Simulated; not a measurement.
# CsBiCl3, r2SCAN: a self-consistent calculation at fixed positions

Program: an electronic-structure code (development build), plane waves with its own PAW datasets. The cell is a known structure type with other elements put in, then strained and with its atoms displaced. It was generated, and needn't be a real material.

## Input

Lengths are in Å, energies in eV and positions fractional. Keys for the starting density, mixing and convergence are left out.

```yaml
crystal:
  lattice:
    - [5.551538, 0.018061, -0.06808]
    - [0.018061, 5.696686, -0.063707]
    - [-0.06808, -0.063707, 5.378901]
  atoms:
    - { symbol: Cs, position: [0.000867, 0.01019, 0.998324] }
    - { symbol: Bi, position: [0.494193, 0.493489, 0.506017] }
    - { symbol: Cl, position: [0.996163, 0.500729, 0.490735] }
    - { symbol: Cl, position: [0.494377, 0.002984, 0.497525] }
    - { symbol: Cl, position: [0.49721, 0.502855, 0.995971] }
kpoints:
  mp_grid: { grid: [3, 3, 4], shift: [0.5, 0.0, 0.5] }
magnetization:
  spin_polarized: false
scf:
  occupations: { method: fermi_dirac, width: 0.0856 }
  lower_state_search: "off"
hamiltonian:
  pseudopotentials: { kind: paw }
  xc: r2scan
basis:
  ecutwfc: 500
```

## Result

- Free energy: -21354.3264 eV per cell, -4270.8653 eV per atom (its zero depends on the PAW datasets)
- Energy extrapolated to zero smearing: -21354.2997 eV per cell
- Valence electrons: 45
- k-points at the start of the run: 18
- Spin: not polarised

Electrons near each atom are the smooth valence density's integral over a sphere (radii in Å: Cs 1.40, Bi 1.40, Cl 1.28). The spheres may overlap, only waves up to 11 Å⁻¹ are summed, and the values aren't ionic charges.

| Atom | Electrons |
|---|---|
| Cs 1 | 6.66 |
| Bi 2 | 12.68 |
| Cl 3 | 6.21 |
| Cl 4 | 6.20 |
| Cl 5 | 6.24 |

Long-wave Fourier components of the smooth valence density, as its integral over the cell times exp(-iG·r), in electrons:

| h k l | d, Å | Re | Im |
|---|---|---|---|
| 0 1 0 | 5.696 | -11.6 | -0.87 |
| 1 0 0 | 5.550 | -11.5 | -0.63 |
| 0 0 1 | 5.377 | -11.5 | 0.22 |
| 1 1 0 | 3.987 | 9.69 | 0.27 |
| 1 -1 0 | 3.963 | 9.67 | 0.00 |
| 0 1 -1 | 3.955 | 9.73 | 0.51 |
| 1 0 -1 | 3.910 | 9.61 | 0.95 |
| 0 1 1 | 3.866 | 9.55 | 0.02 |
| 1 0 1 | 3.815 | 9.43 | -0.34 |
| 1 1 -1 | 3.256 | 6.77 | -1.50 |
| 1 -1 -1 | 3.193 | 6.49 | -0.04 |
| 1 -1 1 | 3.187 | 6.43 | 1.41 |
| 1 1 1 | 3.152 | 6.31 | -0.01 |
| 0 2 0 | 2.848 | 19.8 | 0.00 |

This state isn't known to be the ground state.
